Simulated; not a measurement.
# Mo2Rh6, a composed functional: a self-consistent calculation at fixed positions

Program: an electronic-structure code (development build), plane waves with its own PAW datasets. The cell matches entry 1523677 of the Crystallography Open Database, at 1.026 times its volume per atom.

## Input

Lengths are in Å, energies in eV and positions fractional. Keys for the starting density, mixing and convergence are left out.

```yaml
crystal:
  lattice:
    - [2.751561, 4.765839, 0.0]
    - [-2.751561, 4.765839, 0.0]
    - [0.0, 0.0, 4.38757]
  atoms:
    - { symbol: Mo, position: [0.3333, 0.3334, 0.25] }
    - { symbol: Mo, position: [0.6666, 0.6667, 0.75] }
    - { symbol: Rh, position: [0.833, 0.833, 0.25] }
    - { symbol: Rh, position: [0.167, 0.666, 0.75] }
    - { symbol: Rh, position: [0.334, 0.833, 0.25] }
    - { symbol: Rh, position: [0.167, 0.167, 0.75] }
    - { symbol: Rh, position: [0.833, 0.334, 0.25] }
    - { symbol: Rh, position: [0.666, 0.167, 0.75] }
kpoints:
  mp_grid: { grid: [2, 2, 3], shift: [0, 0, 0] }
magnetization:
  spin_polarized: false
scf:
  occupations: { method: gaussian, width: 0.1232 }
hamiltonian:
  pseudopotentials: { kind: paw }
  xc: { preset: r2scan0, exx: 0.315 }
basis:
  ecutwfc: 500
```

## Result

The hybrid ran on the mesh above. Its free energy and density were then corrected to a 4×4×4 mesh, by adding the change that an r2SCAN run showed between the two meshes.

- Free energy: -48413.1327 eV per cell, -6051.6416 eV per atom (its zero depends on the PAW datasets)
- Valence electrons: 130
- k-points at the start of the run: 6
- Spin: not polarised

Electrons near each atom are the smooth valence density's integral over a sphere (radii in Å: Mo 1.40, Rh 1.40). The spheres may overlap, only waves up to 11 Å⁻¹ are summed, and the values aren't ionic charges.

| Atom | Electrons |
|---|---|
| Mo 1 | 12.54 |
| Mo 2 | 12.54 |
| Rh 3 | 16.50 |
| Rh 4 | 16.50 |
| Rh 5 | 16.50 |
| Rh 6 | 16.50 |
| Rh 7 | 16.50 |
| Rh 8 | 16.50 |

Long-wave Fourier components of the smooth valence density, as the integral over the cell of the density times exp(-iG·r), in electrons:

| h k l | d, Å | Re | Im |
|---|---|---|---|
| 0 1 0 | 4.766 | 3.04 | 0.00 |
| 1 0 0 | 4.766 | 3.04 | 0.00 |
| 1 1 0 | 4.766 | 3.05 | 0.00 |
| 0 1 1 | 3.228 | 5.67 | 0.00 |
| 0 1 -1 | 3.228 | -5.67 | 0.00 |
| 1 0 1 | 3.228 | 5.67 | 0.00 |
| 1 0 -1 | 3.228 | -5.67 | 0.00 |
| 1 1 1 | 3.228 | -5.67 | 0.00 |
| 1 1 -1 | 3.228 | 5.67 | 0.00 |
| 1 -1 0 | 2.752 | -6.01 | 0.01 |
| 1 2 0 | 2.752 | -6.01 | 0.00 |
| 2 1 0 | 2.752 | -6.01 | 0.00 |
| 0 2 0 | 2.383 | -31.0 | 0.00 |
| 2 0 0 | 2.383 | -31.0 | 0.00 |

This state isn't known to be the ground state.
